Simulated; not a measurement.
# TmFeO2, r2SCAN: a self-consistent calculation at fixed positions

Program: an electronic-structure code (development build), plane waves with its own PAW datasets. The cell is a known structure type with other elements put in, at an estimated volume. It was generated, and needn't be a real material.

## Input

Lengths are in Å, energies in eV and positions fractional. Keys for the starting density, mixing and convergence are left out.

```yaml
crystal:
  lattice:
    - [3.810267, 0.0, 0.0]
    - [0.0, 3.810267, 0.0]
    - [0.0, 0.0, 3.317394]
  atoms:
    - { symbol: Tm, position: [0.5, 0.5, 0.5] }
    - { symbol: Fe, position: [0.0, 0.0, 0.0] }
    - { symbol: O, position: [0.5, 0.0, 0.0] }
    - { symbol: O, position: [0.0, 0.5, 0.0] }
kpoints:
  mp_grid: { grid: [5, 5, 5], shift: [0.0, 0.0, 0.0] }
magnetization:
  spin_polarized: false
scf:
  occupations: { method: fermi_dirac, width: 0.0193 }
  lower_state_search: "off"
hamiltonian:
  pseudopotentials: { kind: paw }
  xc: r2scan
basis:
  ecutwfc: 500
```

## Result

- Free energy: -18547.7881 eV per cell, -4636.9470 eV per atom (its zero depends on the PAW datasets)
- Energy extrapolated to zero smearing: -18547.7790 eV per cell
- Valence electrons: 51
- k-points at the start of the run: 18
- Spin: not polarised

Electrons near each atom are the smooth valence density's integral over a sphere (radii in Å: Tm 1.40, Fe 1.40, O 0.95). The spheres may overlap, only waves up to 11 Å⁻¹ are summed, and the values aren't ionic charges.

| Atom | Electrons |
|---|---|
| Tm 1 | 20.85 |
| Fe 2 | 16.53 |
| O 3 | 5.75 |
| O 4 | 5.75 |

Long-wave Fourier components of the smooth valence density, as its integral over the cell times exp(-iG·r), in electrons:

| h k l | d, Å | Re | Im |
|---|---|---|---|
| 0 1 0 | 3.810 | -4.93 | 0.00 |
| 1 0 0 | 3.810 | -4.93 | 0.00 |
| 0 0 1 | 3.317 | 4.79 | 0.00 |
| 1 1 0 | 2.694 | 17.2 | 0.00 |
| 1 -1 0 | 2.694 | 17.2 | 0.00 |
| 0 1 1 | 2.502 | 24.2 | 0.00 |
| 0 1 -1 | 2.502 | 24.2 | 0.00 |
| 1 0 1 | 2.502 | 24.2 | 0.00 |
| 1 0 -1 | 2.502 | 24.2 | 0.00 |
| 1 1 1 | 2.091 | -9.84 | 0.00 |
| 1 1 -1 | 2.091 | -9.84 | 0.00 |
| 1 -1 1 | 2.091 | -9.84 | 0.00 |
| 1 -1 -1 | 2.091 | -9.84 | 0.00 |
| 0 2 0 | 1.905 | 24.8 | 0.00 |

This state isn't known to be the ground state.
